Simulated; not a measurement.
# Sb5Yb5Pd5, r2SCAN: a self-consistent calculation at fixed positions

Program: an electronic-structure code (development build), plane waves with its own PAW datasets. The cell is a slab in vacuum. It was generated, and needn't be a real material.

## Input

Lengths are in Å, energies in eV and positions fractional. Keys for the starting density, mixing and convergence are left out.

```yaml
crystal:
  lattice:
    - [4.575355, 0.0, 0.0]
    - [2.526003, -3.915194, 0.0]
    - [0.0, 0.0, 28.372717]
  atoms:
    - { symbol: Sb, position: [0.705397, 0.756008, 0.103516] }
    - { symbol: Sb, position: [0.041187, 0.088609, 0.232577] }
    - { symbol: Sb, position: [0.286768, 0.474289, 0.366303] }
    - { symbol: Sb, position: [0.569389, 0.81651, 0.503739] }
    - { symbol: Sb, position: [0.905673, 0.165649, 0.632362] }
    - { symbol: Yb, position: [0.090486, 0.09696, 0.035543] }
    - { symbol: Yb, position: [0.377218, 0.425744, 0.170439] }
    - { symbol: Yb, position: [0.602394, 0.813144, 0.29582] }
    - { symbol: Yb, position: [0.945706, 0.160969, 0.433496] }
    - { symbol: Yb, position: [0.223184, 0.515782, 0.560509] }
    - { symbol: Pd, position: [0.392124, 0.445782, 0.064706] }
    - { symbol: Pd, position: [0.680463, 0.791389, 0.197386] }
    - { symbol: Pd, position: [0.00465, 0.098253, 0.332076] }
    - { symbol: Pd, position: [0.297206, 0.494213, 0.462479] }
    - { symbol: Pd, position: [0.577285, 0.844141, 0.595489] }
kpoints:
  mp_grid: { grid: [5, 5, 1], shift: [0.5, 0.5, 0.0] }
magnetization:
  spin_polarized: false
scf:
  occupations: { method: fermi_dirac, width: 0.0849 }
  lower_state_search: standard
hamiltonian:
  pseudopotentials: { kind: paw }
  xc: r2scan
basis:
  ecutwfc: 500
```

## Result

- Free energy: -136464.7178 eV per cell, -9097.6479 eV per atom (its zero depends on the PAW datasets)
- Energy extrapolated to zero smearing: -136464.3975 eV per cell
- Valence electrons: 285
- k-points at the start of the run: 13
- Spin: not polarised

Electrons near each atom are the smooth valence density's integral over a sphere (radii in Å: Sb 1.40, Yb 1.40, Pd 1.40). The spheres may overlap, only waves up to 11 Å⁻¹ are summed, and the values aren't ionic charges.

| Atom | Electrons |
|---|---|
| Sb 1 | 13.25 |
| Sb 2 | 13.32 |
| Sb 3 | 13.24 |
| Sb 4 | 13.31 |
| Sb 5 | 13.02 |
| Yb 6 | 22.10 |
| Yb 7 | 22.17 |
| Yb 8 | 22.19 |
| Yb 9 | 22.15 |
| Yb 10 | 22.15 |
| Pd 11 | 17.45 |
| Pd 12 | 17.62 |
| Pd 13 | 17.54 |
| Pd 14 | 17.57 |
| Pd 15 | 17.45 |

Long-wave Fourier components of the smooth valence density, as its integral over the cell times exp(-iG·r), in electrons:

| h k l | d, Å | Re | Im |
|---|---|---|---|
| 0 0 1 | 28.373 | -56.2 | -107 |
| 0 0 2 | 14.186 | 34.0 | -50.8 |
| 0 0 3 | 9.458 | -5.78 | 1.95 |
| 0 0 4 | 7.093 | -6.97 | -33.2 |
| 0 0 5 | 5.675 | 22.3 | -22.9 |
| 0 0 6 | 4.729 | -2.49 | -8.04 |
| 1 1 0 | 4.054 | 5.87 | -5.60 |
| 0 0 7 | 4.053 | -2.96 | -73.1 |
| 1 1 1 | 4.013 | -5.76 | -5.55 |
| 1 1 -1 | 4.013 | 4.22 | -5.82 |
| 0 1 0 | 3.915 | 1.47 | -0.18 |
| 1 1 2 | 3.898 | 31.8 | 31.9 |
| 1 1 -2 | 3.898 | -0.92 | -8.59 |
| 0 1 1 | 3.878 | 7.16 | -10.5 |

This state isn't known to be the ground state.
